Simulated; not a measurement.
# Se4CrNb2, PBE0: a self-consistent calculation at fixed positions

Program: an electronic-structure code (development build), plane waves with its own PAW datasets. The cell is strained, with displaced atoms. It was generated, and needn't be a real material.

## Input

Lengths are in Å, energies in eV and positions fractional. Keys for the starting density, mixing and convergence are left out.

```yaml
crystal:
  lattice:
    - [-0.02458, 3.291753, 0.111902]
    - [3.839014, -1.497303, 5.283742]
    - [2.963691, -0.198109, -5.365572]
  atoms:
    - { symbol: Se, position: [0.612924, 0.292903, 0.98506] }
    - { symbol: Se, position: [0.453555, 0.733078, 0.028941] }
    - { symbol: Cr, position: [0.063675, 0.994219, 0.989924] }
    - { symbol: Se, position: [0.929811, 0.808074, 0.586451] }
    - { symbol: Se, position: [0.162794, 0.216238, 0.467288] }
    - { symbol: Nb, position: [0.234887, 0.530735, 0.319542] }
    - { symbol: Nb, position: [0.751826, 0.509167, 0.693674] }
kpoints:
  mp_grid: { grid: [4, 2, 2], shift: [0, 0, 0] }
magnetization:
  spin_polarized: false
scf:
  occupations: { method: methfessel_paxton, width: 0.1044 }
hamiltonian:
  pseudopotentials: { kind: paw }
  xc: pbe0
basis:
  ecutwfc: 420
```

## Result

The hybrid ran on the mesh above. Its free energy and density were then corrected to a 6×3×3 mesh, by adding the change that a PBE run showed between the two meshes.

- Free energy: -34369.0737 eV per cell, -4909.8677 eV per atom (its zero depends on the PAW datasets)
- Valence electrons: 104
- k-points at the start of the run: 12
- Spin: not polarised

Electrons near each atom are the smooth valence density's integral over a sphere (radii in Å: Se 1.40, Cr 1.40, Nb 1.40). The spheres may overlap, only waves up to 11 Å⁻¹ are summed, and the values aren't ionic charges.

| Atom | Electrons |
|---|---|
| Se 1 | 15.38 |
| Se 2 | 15.47 |
| Cr 3 | 13.67 |
| Se 4 | 15.69 |
| Se 5 | 15.41 |
| Nb 6 | 11.68 |
| Nb 7 | 11.91 |

Long-wave Fourier components of the smooth valence density, as its integral over the cell times exp(-iG·r), in electrons:

| h k l | d, Å | Re | Im |
|---|---|---|---|
| 0 1 0 | 5.931 | -6.08 | 2.94 |
| 0 0 1 | 5.529 | 6.07 | 4.33 |
| 0 1 -1 | 5.345 | 12.3 | -0.32 |
| 0 1 1 | 3.385 | 1.75 | 3.50 |
| 0 2 -1 | 3.259 | 8.69 | 3.66 |
| 1 0 0 | 3.183 | 6.39 | -4.43 |
| 1 -1 0 | 3.151 | 18.9 | -7.63 |
| 0 1 -2 | 3.057 | 0.37 | -3.95 |
| 1 0 -1 | 2.978 | -6.35 | 0.83 |
| 0 2 0 | 2.965 | -15.7 | 3.47 |
| 1 -1 1 | 2.818 | 5.23 | 3.63 |
| 0 0 2 | 2.764 | 34.2 | -4.87 |
| 0 2 -2 | 2.673 | -35.8 | -1.39 |
| 1 -1 -1 | 2.664 | -30.8 | -4.74 |

This state isn't known to be the ground state.
